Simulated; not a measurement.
# BaMg2Li2B2, RPBE: a self-consistent calculation at fixed positions

Program: an electronic-structure code (development build), plane waves with its own PAW datasets. The cell is a known structure type with other elements put in, then strained and with its atoms displaced. It was generated, and needn't be a real material.

## Input

Lengths are in Å, energies in eV and positions fractional. Keys for the starting density, mixing and convergence are left out.

```yaml
crystal:
  lattice:
    - [2.15428, 3.723393, -0.038564]
    - [-2.136949, 3.713387, -0.016653]
    - [-2.184289, 1.173985, 8.104587]
  atoms:
    - { symbol: Ba, position: [0.019031, 0.961005, 0.00767] }
    - { symbol: Mg, position: [0.863699, 0.285877, 0.583768] }
    - { symbol: Mg, position: [0.107937, 0.757961, 0.399465] }
    - { symbol: Li, position: [0.436847, 0.119477, 0.294195] }
    - { symbol: Li, position: [0.563624, 0.86093, 0.718001] }
    - { symbol: B, position: [0.741791, 0.497389, 0.274767] }
    - { symbol: B, position: [0.234751, 0.512615, 0.73416] }
kpoints:
  mp_grid: { grid: [5, 5, 3], shift: [0.0, 0.5, 0.5] }
magnetization:
  spin_polarized: false
scf:
  occupations: { method: fermi_dirac }
  lower_state_search: "off"
hamiltonian:
  pseudopotentials: { kind: paw }
  xc: rpbe
basis:
  ecutwfc: 420
```

## Result

- Free energy: -10534.5667 eV per cell, -1504.9381 eV per atom (its zero depends on the PAW datasets)
- Energy extrapolated to zero smearing: -10534.4788 eV per cell
- Valence electrons: 42
- k-points at the start of the run: 38
- Spin: not polarised

Electrons near each atom are the smooth valence density's integral over a sphere (radii in Å: Ba 1.40, Mg 1.40, Li 1.40, B 1.15). The spheres may overlap, only waves up to 11 Å⁻¹ are summed, and the values aren't ionic charges.

| Atom | Electrons |
|---|---|
| Ba 1 | 7.41 |
| Mg 2 | 9.00 |
| Mg 3 | 9.03 |
| Li 4 | 2.91 |
| Li 5 | 2.85 |
| B 6 | 2.38 |
| B 7 | 2.32 |

Long-wave Fourier components of the smooth valence density, as its integral over the cell times exp(-iG·r), in electrons:

| h k l | d, Å | Re | Im |
|---|---|---|---|
| 0 0 1 | 8.102 | -9.29 | -1.17 |
| 0 0 2 | 4.051 | 3.64 | 0.72 |
| 1 1 0 | 3.683 | 10.7 | -0.13 |
| 1 0 0 | 3.672 | 12.0 | 0.47 |
| 0 1 1 | 3.668 | 10.8 | 0.02 |
| 1 0 -1 | 3.577 | -0.02 | -0.74 |
| 0 1 0 | 3.546 | 2.30 | 1.56 |
| 1 1 1 | 3.541 | 1.88 | 0.36 |
| 1 1 -1 | 3.193 | -7.62 | 2.21 |
| 0 1 2 | 3.168 | -8.08 | 0.73 |
| 1 0 1 | 3.152 | -7.98 | -2.46 |
| 1 0 -2 | 2.980 | 1.42 | 0.22 |
| 0 1 -1 | 2.947 | -0.95 | 2.41 |
| 1 1 2 | 2.932 | -0.31 | -0.28 |

This state isn't known to be the ground state.
